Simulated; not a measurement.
# Dy, PBE: a self-consistent calculation at fixed positions

Program: an electronic-structure code (development build), plane waves with its own PAW datasets. The cell is a known structure type with other elements put in, then strained and with its atoms displaced. It was generated, and needn't be a real material.

## Input

Lengths are in Å, energies in eV and positions fractional. Keys for the starting density, mixing and convergence are left out.

```yaml
crystal:
  lattice:
    - [-2.382575, 2.332822, 2.381808]
    - [2.351227, -2.35619, 2.373829]
    - [2.413111, 2.386726, -2.405177]
  atoms:
    - { symbol: Dy, position: [0.957689, 0.978383, 0.051199] }
kpoints:
  mp_grid: { grid: [5, 5, 5], shift: [0.0, 0.0, 0.0] }
magnetization:
  spin_polarized: false
scf:
  occupations: { method: fermi_dirac }
  lower_state_search: "off"
hamiltonian:
  pseudopotentials: { kind: paw }
  xc: pbe
basis:
  ecutwfc: 420
```

## Result

- Free energy: -10601.5789 eV per cell, -10601.5789 eV per atom (its zero depends on the PAW datasets)
- Energy extrapolated to zero smearing: -10601.1575 eV per cell
- Valence electrons: 20
- k-points at the start of the run: 63
- Spin: not polarised

Electrons near each atom are the smooth valence density's integral over a sphere (radii in Å: Dy 1.40). The spheres may overlap, only waves up to 11 Å⁻¹ are summed, and the values aren't ionic charges.

| Atom | Electrons |
|---|---|
| Dy 1 | 17.76 |

Long-wave Fourier components of the smooth valence density, as its integral over the cell times exp(-iG·r), in electrons:

| h k l | d, Å | Re | Im |
|---|---|---|---|
| 1 0 -1 | 3.388 | 11.4 | 7.58 |
| 0 0 1 | 3.374 | 12.9 | -4.31 |
| 0 1 -1 | 3.366 | 12.2 | 6.02 |
| 0 1 0 | 3.344 | 13.4 | 1.84 |
| 1 0 0 | 3.333 | 13.1 | 3.56 |
| 1 -1 0 | 3.331 | 13.4 | 1.76 |
| 1 -1 -1 | 2.382 | 9.61 | 4.67 |
| 1 1 -1 | 2.378 | 7.99 | 7.06 |
| 1 -1 1 | 2.360 | 10.4 | -2.02 |
| 1 0 -2 | 1.961 | 5.30 | 6.80 |
| 1 1 -2 | 1.959 | 4.32 | 7.44 |
| 0 1 -2 | 1.951 | 6.09 | 6.01 |
| 2 -1 -1 | 1.938 | 6.39 | 5.58 |
| 0 1 1 | 1.938 | 8.34 | -1.57 |

This state isn't known to be the ground state.
